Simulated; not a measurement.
# O6B2Tl6, a composed functional: a self-consistent calculation at fixed positions

Program: an electronic-structure code (development build), plane waves with its own PAW datasets. The cell is disordered. It was generated, and needn't be a real material.

## Input

Lengths are in Å, energies in eV and positions fractional. Keys for the starting density, mixing and convergence are left out.

```yaml
crystal:
  lattice:
    - [7.43446, 0.435284, 0.071177]
    - [0.468299, 6.402226, 2.357703]
    - [-0.064052, 0.166234, 6.467003]
  atoms:
    - { symbol: O, position: [0.028775, 0.375447, 0.324786] }
    - { symbol: O, position: [0.731688, 0.366563, 0.471283] }
    - { symbol: O, position: [0.4094, 0.81325, 0.054538] }
    - { symbol: O, position: [0.69274, 0.151844, 0.840731] }
    - { symbol: O, position: [0.760663, 0.71224, 0.259498] }
    - { symbol: O, position: [0.205084, 0.99481, 0.522148] }
    - { symbol: B, position: [0.029474, 0.857796, 0.218109] }
    - { symbol: B, position: [0.427738, 0.087376, 0.705135] }
    - { symbol: Tl, position: [0.785579, 0.937301, 0.539276] }
    - { symbol: Tl, position: [0.390041, 0.181686, 0.143361] }
    - { symbol: Tl, position: [0.453302, 0.656672, 0.51446] }
    - { symbol: Tl, position: [0.13647, 0.656531, 0.897416] }
    - { symbol: Tl, position: [0.053998, 0.20728, 0.785731] }
    - { symbol: Tl, position: [0.744538, 0.454817, 0.016556] }
kpoints:
  mp_grid: { grid: [3, 3, 3], shift: [0.5, 0.0, 0.5] }
magnetization:
  spin_polarized: false
scf:
  occupations: { method: fermi_dirac }
  lower_state_search: "off"
hamiltonian:
  pseudopotentials: { kind: paw }
  xc: { exchange: { rpw86: 0.29, b88: 0.71 }, correlation: lda }
basis:
  ecutwfc: 420
```

## Result

- Free energy: -73333.3934 eV per cell, -5238.0995 eV per atom (its zero depends on the PAW datasets)
- Energy extrapolated to zero smearing: -73333.2167 eV per cell
- Valence electrons: 120
- k-points at the start of the run: 14
- Spin: not polarised

Electrons near each atom are the smooth valence density's integral over a sphere (radii in Å: O 0.95, B 1.15, Tl 1.40). The spheres may overlap, only waves up to 11 Å⁻¹ are summed, and the values aren't ionic charges.

| Atom | Electrons |
|---|---|
| O 1 | 5.29 |
| O 2 | 5.27 |
| O 3 | 5.36 |
| O 4 | 5.33 |
| O 5 | 5.30 |
| O 6 | 5.37 |
| B 7 | 1.93 |
| B 8 | 1.93 |
| Tl 9 | 11.15 |
| Tl 10 | 11.15 |
| Tl 11 | 11.13 |
| Tl 12 | 11.17 |
| Tl 13 | 11.15 |
| Tl 14 | 11.15 |

Long-wave Fourier components of the smooth valence density, as the integral over the cell of the density times exp(-iG·r), in electrons:

| h k l | d, Å | Re | Im |
|---|---|---|---|
| 1 0 0 | 7.379 | 0.95 | 5.15 |
| 0 1 0 | 6.300 | 0.47 | -2.42 |
| 0 0 1 | 6.008 | 1.45 | 2.88 |
| 0 1 1 | 5.480 | -6.57 | -0.66 |
| 1 1 0 | 5.148 | 1.83 | -13.9 |
| 1 0 -1 | 4.775 | -1.51 | -16.8 |
| 1 1 1 | 4.561 | -10.2 | 18.0 |
| 1 0 1 | 4.551 | 4.32 | 2.76 |
| 1 -1 0 | 4.500 | -5.48 | -0.29 |
| 1 -1 -1 | 4.253 | -2.94 | -12.1 |
| 0 1 -1 | 3.714 | -12.8 | -12.5 |
| 2 0 0 | 3.689 | -10.6 | -0.75 |
| 1 1 -1 | 3.475 | -1.86 | -10.8 |
| 2 1 0 | 3.390 | -7.28 | 4.65 |

This state isn't known to be the ground state.
